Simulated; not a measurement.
# BaF6Cr, PBE with spin-orbit coupling: a self-consistent calculation at fixed positions

Program: an electronic-structure code (development build), plane waves with its own PAW datasets. The cell matches entry 1525278 of the Crystallography Open Database, at 0.995 times its volume per atom.

## Input

Lengths are in Å, energies in eV and positions fractional. Keys for the starting density, mixing and convergence are left out.

```yaml
crystal:
  lattice:
    - [3.658281, 2.112108, 2.375287]
    - [-3.658281, 2.112108, 2.375287]
    - [0.0, -4.224216, 2.375287]
  atoms:
    - { symbol: Ba, position: [0.5, 0.5, 0.5] }
    - { symbol: F, position: [0.26, 0.897, 0.26] }
    - { symbol: F, position: [0.26, 0.26, 0.897] }
    - { symbol: F, position: [0.897, 0.26, 0.26] }
    - { symbol: F, position: [0.74, 0.103, 0.74] }
    - { symbol: F, position: [0.103, 0.74, 0.74] }
    - { symbol: F, position: [0.74, 0.74, 0.103] }
    - { symbol: Cr, position: [0.0, 0.0, 0.0], spin: 3, spin_axis: [0.75487, 0.43582, 0.49013] }
kpoints:
  mp_grid: { grid: [4, 4, 4], shift: [0.5, 0.5, 0.5] }
magnetization:
  noncollinear: true
  spin_orbit: true
scf:
  occupations: { method: cold, width: 0.0211 }
hamiltonian:
  pseudopotentials: { kind: paw_fr }
  xc: pbe
basis:
  ecutwfc: 420
```

## Result

- Free energy: -14190.1083 eV per cell, -1773.7635 eV per atom (its zero depends on the PAW datasets)
- Energy extrapolated to zero smearing: -14190.1089 eV per cell
- Valence electrons: 66
- k-points at the start of the run: 32
- Spin: spinor wavefunctions
- Total spin moment of the cell: about (0.1, 0.0, 2.0) μB

Electrons near each atom are the smooth valence density's integral over a sphere (radii in Å: Ba 1.40, F 0.96, Cr 1.40). The spheres may overlap, only waves up to 11 Å⁻¹ are summed, and the values aren't ionic charges. The spin moments are the program's own, under a smooth weight round each atom that overlaps its neighbours', so an atom can show some of a neighbour's spin and they needn't add up to the total.

| Atom | Electrons | Spin moment (x, y, z), μB |
|---|---|---|
| Ba 1 | 7.31 | 0.00, 0.00, 0.00 |
| F 2 | 6.72 | 0.00, 0.00, 0.15 |
| F 3 | 6.72 | 0.00, 0.00, 0.15 |
| F 4 | 6.72 | 0.00, 0.00, 0.15 |
| F 5 | 6.72 | 0.00, 0.00, 0.15 |
| F 6 | 6.72 | 0.00, 0.00, 0.15 |
| F 7 | 6.72 | 0.00, 0.00, 0.15 |
| Cr 8 | 15.30 | 0.04, 0.02, 1.76 |

Long-wave Fourier components of the smooth valence density, as its integral over the cell times exp(-iG·r), in electrons:

| h k l | d, Å | Re | Im |
|---|---|---|---|
| 0 1 0 | 4.735 | 13.8 | 0.00 |
| 1 0 0 | 4.735 | 13.8 | 0.00 |
| 0 0 1 | 4.735 | 13.8 | 0.00 |
| 1 -1 0 | 3.658 | 11.2 | 0.00 |
| 0 1 -1 | 3.658 | 11.2 | 0.00 |
| 1 0 -1 | 3.658 | 11.2 | 0.00 |
| 1 0 1 | 3.106 | 14.2 | 0.00 |
| 0 1 1 | 3.106 | 14.2 | 0.00 |
| 1 1 0 | 3.106 | 14.2 | 0.00 |
| 1 -1 1 | 2.895 | 15.1 | 0.00 |
| 1 -1 -1 | 2.895 | 15.1 | 0.00 |
| 1 1 -1 | 2.895 | 15.1 | 0.00 |
| 1 1 1 | 2.375 | -18.7 | 0.00 |
| 0 2 0 | 2.368 | -6.34 | 0.00 |

This state isn't known to be the ground state.
